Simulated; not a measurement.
# Pt3Y, RPBE with spin-orbit coupling: a self-consistent calculation at fixed positions

Program: an electronic-structure code (development build), plane waves with its own PAW datasets. The cell matches entry 1537937 of the Crystallography Open Database, at 1.044 times its volume per atom.

## Input

Lengths are in Å, energies in eV and positions fractional. Keys for the starting density, mixing and convergence are left out.

```yaml
crystal:
  lattice:
    - [4.127374, 0.0, 0.0]
    - [0.0, 4.127374, 0.0]
    - [0.0, 0.0, 4.127374]
  atoms:
    - { symbol: Pt, position: [0.0, 0.5, 0.5] }
    - { symbol: Pt, position: [0.5, 0.0, 0.5] }
    - { symbol: Pt, position: [0.5, 0.5, 0.0] }
    - { symbol: "Y", position: [0.0, 0.0, 0.0] }
kpoints:
  mp_grid: { grid: [4, 4, 4], shift: [0.0, 0.0, 0.0] }
magnetization:
  noncollinear: true
  spin_orbit: true
scf:
  occupations: { method: fermi_dirac }
hamiltonian:
  pseudopotentials: { kind: paw_fr }
  xc: rpbe
basis:
  ecutwfc: 420
```

## Result

- Free energy: -41573.9815 eV per cell, -10393.4954 eV per atom (its zero depends on the PAW datasets)
- Energy extrapolated to zero smearing: -41573.9323 eV per cell
- Valence electrons: 65
- k-points at the start of the run: 10
- Spin: spinor wavefunctions, with every site's spin moment under 0.01 μB

Electrons near each atom are the smooth valence density's integral over a sphere (radii in Å: Pt 1.40, Y 1.40). The spheres may overlap, only waves up to 11 Å⁻¹ are summed, and the values aren't ionic charges.

| Atom | Electrons |
|---|---|
| Pt 1 | 16.96 |
| Pt 2 | 16.96 |
| Pt 3 | 16.96 |
| Y 4 | 9.10 |

Long-wave Fourier components of the smooth valence density, as its integral over the cell times exp(-iG·r), in electrons:

| h k l | d, Å | Re | Im |
|---|---|---|---|
| 0 0 1 | 4.127 | -6.49 | 0.00 |
| 0 1 0 | 4.127 | -6.49 | 0.00 |
| 1 0 0 | 4.127 | -6.49 | 0.00 |
| 0 1 1 | 2.918 | -5.48 | 0.00 |
| 0 1 -1 | 2.918 | -5.48 | 0.00 |
| 1 0 1 | 2.918 | -5.48 | 0.00 |
| 1 0 -1 | 2.918 | -5.48 | 0.00 |
| 1 1 0 | 2.918 | -5.48 | 0.00 |
| 1 -1 0 | 2.918 | -5.48 | 0.00 |
| 1 1 1 | 2.383 | 28.8 | 0.00 |
| 1 1 -1 | 2.383 | 28.8 | 0.00 |
| 1 -1 1 | 2.383 | 28.8 | 0.00 |
| 1 -1 -1 | 2.383 | 28.8 | 0.00 |
| 0 0 2 | 2.064 | 23.1 | 0.00 |

This state isn't known to be the ground state.
